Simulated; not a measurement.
# KRu3RhO8, PBE: a self-consistent calculation at fixed positions

Program: an electronic-structure code (development build), plane waves with its own PAW datasets. The cell is a crystal's, with a point defect. It was generated, and needn't be a real material.

## Input

Lengths are in Å, energies in eV and positions fractional. Keys for the starting density, mixing and convergence are left out.

```yaml
crystal:
  lattice:
    - [0.006545, 0.00428, 3.147709]
    - [4.947905, -4.904295, 1.577423]
    - [4.970566, 4.933501, -1.556798]
  atoms:
    - { symbol: K, position: [0.501605, 0.006316, 0.012697] }
    - { symbol: Ru, position: [0.176309, 0.207826, 0.49025] }
    - { symbol: Ru, position: [0.402425, 0.453153, 0.167523] }
    - { symbol: Ru, position: [0.893743, 0.804933, 0.488156] }
    - { symbol: Rh, position: [0.682168, 0.515846, 0.817233] }
    - { symbol: O, position: [0.121493, 0.94773, 0.332344] }
    - { symbol: O, position: [0.133067, 0.66806, 0.930865] }
    - { symbol: O, position: [0.790132, 0.073198, 0.650295] }
    - { symbol: O, position: [0.903547, 0.356894, 0.06495] }
    - { symbol: O, position: [0.126887, 0.394915, 0.698397] }
    - { symbol: O, position: [0.540974, 0.313769, 0.405159] }
    - { symbol: O, position: [0.846428, 0.59363, 0.297033] }
    - { symbol: O, position: [0.503103, 0.730132, 0.620497] }
kpoints:
  mp_grid: { grid: [6, 3, 3], shift: [0.5, 0.0, 0.0] }
magnetization:
  spin_polarized: false
scf:
  occupations: { method: fermi_dirac }
  lower_state_search: "off"
hamiltonian:
  pseudopotentials: { kind: paw }
  xc: pbe
basis:
  ecutwfc: 420
```

## Result

- Free energy: -30106.2671 eV per cell, -2315.8667 eV per atom (its zero depends on the PAW datasets)
- Energy extrapolated to zero smearing: -30106.0937 eV per cell
- Valence electrons: 122
- k-points at the start of the run: 27
- Spin: not polarised

Electrons near each atom are the smooth valence density's integral over a sphere (radii in Å: K 1.40, Ru 1.40, Rh 1.40, O 0.95). The spheres may overlap, only waves up to 11 Å⁻¹ are summed, and the values aren't ionic charges.

| Atom | Electrons |
|---|---|
| K 1 | 7.86 |
| Ru 2 | 15.99 |
| Ru 3 | 16.05 |
| Ru 4 | 15.74 |
| Rh 5 | 16.88 |
| O 6 | 5.66 |
| O 7 | 5.60 |
| O 8 | 5.58 |
| O 9 | 5.84 |
| O 10 | 5.75 |
| O 11 | 5.93 |
| O 12 | 5.68 |
| O 13 | 5.76 |

Long-wave Fourier components of the smooth valence density, as its integral over the cell times exp(-iG·r), in electrons:

| h k l | d, Å | Re | Im |
|---|---|---|---|
| 0 0 1 | 7.007 | -15.4 | -0.47 |
| 0 1 0 | 6.966 | -20.5 | -3.32 |
| 0 1 1 | 4.959 | -23.6 | -2.21 |
| 0 1 -1 | 4.921 | -13.6 | 2.47 |
| 0 0 2 | 3.503 | 10.1 | 0.74 |
| 0 2 0 | 3.483 | 6.84 | 6.66 |
| 0 1 2 | 3.140 | 14.4 | -1.76 |
| 0 2 1 | 3.128 | 38.0 | -0.64 |
| 0 1 -2 | 3.120 | 28.3 | 0.04 |
| 0 2 -1 | 3.109 | 17.9 | -0.60 |
| 1 1 0 | 3.004 | -3.19 | -0.13 |
| 1 0 0 | 3.000 | 2.43 | 3.70 |
| 1 0 -1 | 2.997 | -3.24 | 1.02 |
| 1 1 -1 | 2.996 | -4.15 | -0.66 |

This state isn't known to be the ground state.
